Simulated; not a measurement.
# Nd2, PBE +U: a self-consistent calculation at fixed positions

Program: an electronic-structure code (development build), plane waves with its own PAW datasets. The cell is a crystal's, with a point defect. It was generated, and needn't be a real material.

## Input

Lengths are in Å, energies in eV and positions fractional. Keys for the starting density, mixing and convergence are left out.

```yaml
crystal:
  lattice:
    - [1.805439, 3.127296, 0.009802]
    - [-1.783601, 3.114688, 0.005501]
    - [0.006943, 0.014264, 5.798271]
  atoms:
    - { symbol: Nd, position: [0.669727, 0.733598, 0.253704], spin: 3.0 }
    - { symbol: Nd, position: [0.357669, 0.308806, 0.713909], spin: 3.0 }
kpoints:
  mp_grid: { grid: [6, 6, 3], shift: [0.0, 0.5, 0.0] }
magnetization:
  spin_polarized: true
scf:
  occupations: { method: gaussian, width: 0.0226 }
hamiltonian:
  pseudopotentials: { kind: paw }
  xc: pbe
  hubbard:
    sites: [{ species: Nd, l: f, u_eff: 3.95 }]
    projectors: all-electron-ortho-atomic
basis:
  ecutwfc: 420
```

## Result

- Free energy: -14660.3724 eV per cell, -7330.1862 eV per atom (its zero depends on the PAW datasets)
- Energy extrapolated to zero smearing: -14660.3721 eV per cell
- Valence electrons: 28
- k-points at the start of the run: 54
- Spin: collinear
- Total spin moment of the cell: about 7.0 μB

Electrons near each atom are the smooth valence density's integral over a sphere (radii in Å: Nd 1.40). The spheres may overlap, only waves up to 11 Å⁻¹ are summed, and the values aren't ionic charges. The spin moments are the program's own, from other spheres that don't overlap.

| Atom | Electrons | Spin moment, μB |
|---|---|---|
| Nd 1 | 11.58 | 3.22 |
| Nd 2 | 11.58 | 3.22 |

Long-wave Fourier components of the smooth valence density, as its integral over the cell times exp(-iG·r), in electrons:

| h k l | d, Å | Re | Im |
|---|---|---|---|
| 0 0 1 | 5.798 | -2.78 | -0.28 |
| 1 1 0 | 3.121 | -8.97 | 2.00 |
| 1 0 0 | 3.121 | -7.53 | 0.65 |
| 0 1 0 | 3.102 | -3.13 | 0.42 |
| 0 0 2 | 2.899 | -11.7 | -2.41 |
| 1 1 1 | 2.754 | -7.37 | 0.87 |
| 1 0 1 | 2.753 | 10.3 | 0.16 |
| 1 0 -1 | 2.743 | -8.48 | 1.61 |
| 1 1 -1 | 2.743 | 8.84 | -2.94 |
| 0 1 1 | 2.736 | 11.3 | -0.36 |
| 0 1 -1 | 2.735 | -10.4 | 2.48 |
| 1 1 2 | 2.129 | 6.16 | -0.10 |
| 1 0 2 | 2.129 | 2.52 | 0.30 |
| 1 0 -2 | 2.119 | 5.19 | -1.55 |

This state isn't known to be the ground state. An open f shell has many self-consistent states, and a run often ends in a higher one.
